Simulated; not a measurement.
# Rh2P4, r2SCAN: a self-consistent calculation at fixed positions

Program: an electronic-structure code (development build), plane waves with its own PAW datasets. The cell is a known structure type with other elements put in, at an estimated volume. It was generated, and needn't be a real material. It carries a charge of +2 e.

## Input

Lengths are in Å, energies in eV and positions fractional. Keys for the starting density, mixing and convergence are left out.

```yaml
crystal:
  lattice:
    - [5.12656801, 0.0, 0.0]
    - [0.0, 5.93155126, 0.0]
    - [0.0, 0.0, 2.93281313]
  atoms:
    - { symbol: Rh, position: [0.0, 0.0, 0.0] }
    - { symbol: Rh, position: [0.5, 0.5, 0.5] }
    - { symbol: P, position: [0.1634, 0.3723, 0.0] }
    - { symbol: P, position: [0.8366, 0.6277, 0.0] }
    - { symbol: P, position: [0.6634, 0.1277, 0.5] }
    - { symbol: P, position: [0.3366, 0.8723, 0.5] }
kpoints:
  mp_grid: { grid: [4, 3, 6], shift: [0.0, 0.0, 0.0] }
magnetization:
  spin_polarized: false
scf:
  occupations: { method: tetrahedron }
  lower_state_search: "off"
hamiltonian:
  pseudopotentials: { kind: paw }
  xc: r2scan
total_charge: 2
basis:
  ecutwfc: 500
```

## Result

- Free energy: -15897.9216 eV per cell, -2649.6536 eV per atom (its zero depends on the PAW datasets)
- Valence electrons: 52
- k-points at the start of the run: 24
- Spin: not polarised

Electrons near each atom are the smooth valence density's integral over a sphere (radii in Å: Rh 1.40, P 1.39). The spheres may overlap, only waves up to 11 Å⁻¹ are summed, and the values aren't ionic charges.

| Atom | Electrons |
|---|---|
| Rh 1 | 16.46 |
| Rh 2 | 16.46 |
| P 3 | 4.54 |
| P 4 | 4.54 |
| P 5 | 4.54 |
| P 6 | 4.54 |

Long-wave Fourier components of the smooth valence density, as the integral over the cell of the density times exp(-iG·r), in electrons:

| h k l | d, Å | Re | Im |
|---|---|---|---|
| 1 1 0 | 3.879 | 21.6 | 0.00 |
| 1 -1 0 | 3.879 | 21.6 | 0.00 |
| 0 2 0 | 2.966 | 20.7 | 0.00 |
| 0 1 1 | 2.629 | 15.5 | 0.00 |
| 0 1 -1 | 2.629 | 15.5 | 0.00 |
| 1 2 0 | 2.567 | 3.56 | 0.00 |
| 1 -2 0 | 2.567 | -3.56 | 0.00 |
| 2 0 0 | 2.563 | 16.2 | 0.00 |
| 1 0 1 | 2.546 | 20.6 | 0.00 |
| 1 0 -1 | 2.546 | 20.6 | 0.00 |
| 2 1 0 | 2.353 | -2.00 | 0.00 |
| 2 -1 0 | 2.353 | 2.00 | 0.00 |
| 1 1 1 | 2.339 | -1.91 | 0.00 |
| 1 1 -1 | 2.339 | -1.91 | 0.00 |

This state isn't known to be the ground state.
